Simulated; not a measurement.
# Ag2Hg2As2S6, a composed functional: a self-consistent calculation at fixed positions

Program: an electronic-structure code (development build), plane waves with its own PAW datasets. The cell is strained, with displaced atoms. It was generated, and needn't be a real material.

## Input

Lengths are in Å, energies in eV and positions fractional. Keys for the starting density, mixing and convergence are left out.

```yaml
crystal:
  lattice:
    - [-7.617256, -0.014927, -0.005704]
    - [-1.399849, -5.579465, 2.961823]
    - [-1.378063, 5.581874, 2.976578]
  atoms:
    - { symbol: Ag, position: [0.756248, 0.971795, 0.022077] }
    - { symbol: Ag, position: [0.248012, 0.025367, 0.977481] }
    - { symbol: Hg, position: [0.202939, 0.710389, 0.356565] }
    - { symbol: Hg, position: [0.713722, 0.341278, 0.705885] }
    - { symbol: As, position: [0.720149, 0.659221, 0.372817] }
    - { symbol: As, position: [0.216304, 0.374439, 0.664569] }
    - { symbol: S, position: [0.573679, 0.422175, 0.450452] }
    - { symbol: S, position: [0.06573, 0.445063, 0.435901] }
    - { symbol: S, position: [0.015534, 0.181607, 0.748] }
    - { symbol: S, position: [0.509004, 0.759201, 0.195757] }
    - { symbol: S, position: [0.561683, 0.02784, 0.76872] }
    - { symbol: S, position: [0.068942, 0.765912, 0.017709] }
kpoints:
  mp_grid: { grid: [3, 4, 4], shift: [0.0, 0.0, 0.5] }
magnetization:
  spin_polarized: false
scf:
  occupations: { method: gaussian, width: 0.0207 }
  lower_state_search: "off"
hamiltonian:
  pseudopotentials: { kind: paw }
  xc: { exchange: { slater: 0.39, b88: 0.61 }, correlation: pbesol }
basis:
  ecutwfc: 420
```

## Result

- Free energy: -57457.5629 eV per cell, -4788.1302 eV per atom (its zero depends on the PAW datasets)
- Energy extrapolated to zero smearing: -57457.5629 eV per cell
- Valence electrons: 144
- k-points at the start of the run: 24
- Spin: not polarised

Electrons near each atom are the smooth valence density's integral over a sphere (radii in Å: Ag 1.40, Hg 1.40, As 1.40, S 1.32). The spheres may overlap, only waves up to 11 Å⁻¹ are summed, and the values aren't ionic charges.

| Atom | Electrons |
|---|---|
| Ag 1 | 18.04 |
| Ag 2 | 18.04 |
| Hg 3 | 18.65 |
| Hg 4 | 18.69 |
| As 5 | 14.11 |
| As 6 | 14.22 |
| S 7 | 5.40 |
| S 8 | 5.42 |
| S 9 | 5.35 |
| S 10 | 5.29 |
| S 11 | 5.35 |
| S 12 | 5.42 |

Long-wave Fourier components of the smooth valence density, as the integral over the cell of the density times exp(-iG·r), in electrons:

| h k l | d, Å | Re | Im |
|---|---|---|---|
| 1 0 0 | 6.902 | 2.38 | 0.18 |
| 0 1 -1 | 5.581 | 4.24 | -0.07 |
| 0 0 1 | 5.250 | -0.01 | 5.97 |
| 0 1 0 | 5.238 | 1.96 | 4.64 |
| 1 1 0 | 5.221 | 4.94 | -0.90 |
| 1 0 1 | 5.215 | -4.18 | 1.52 |
| 1 1 -1 | 4.349 | -6.79 | 1.23 |
| 1 -1 1 | 4.330 | 7.90 | -2.32 |
| 1 0 -1 | 3.585 | 4.77 | 1.46 |
| 1 -1 0 | 3.576 | -5.52 | -2.56 |
| 2 1 0 | 3.560 | -2.96 | 11.1 |
| 2 0 1 | 3.553 | -3.76 | 10.7 |
| 2 0 0 | 3.451 | -56.6 | -31.9 |
| 1 1 1 | 3.278 | -1.18 | 0.47 |

This state isn't known to be the ground state.
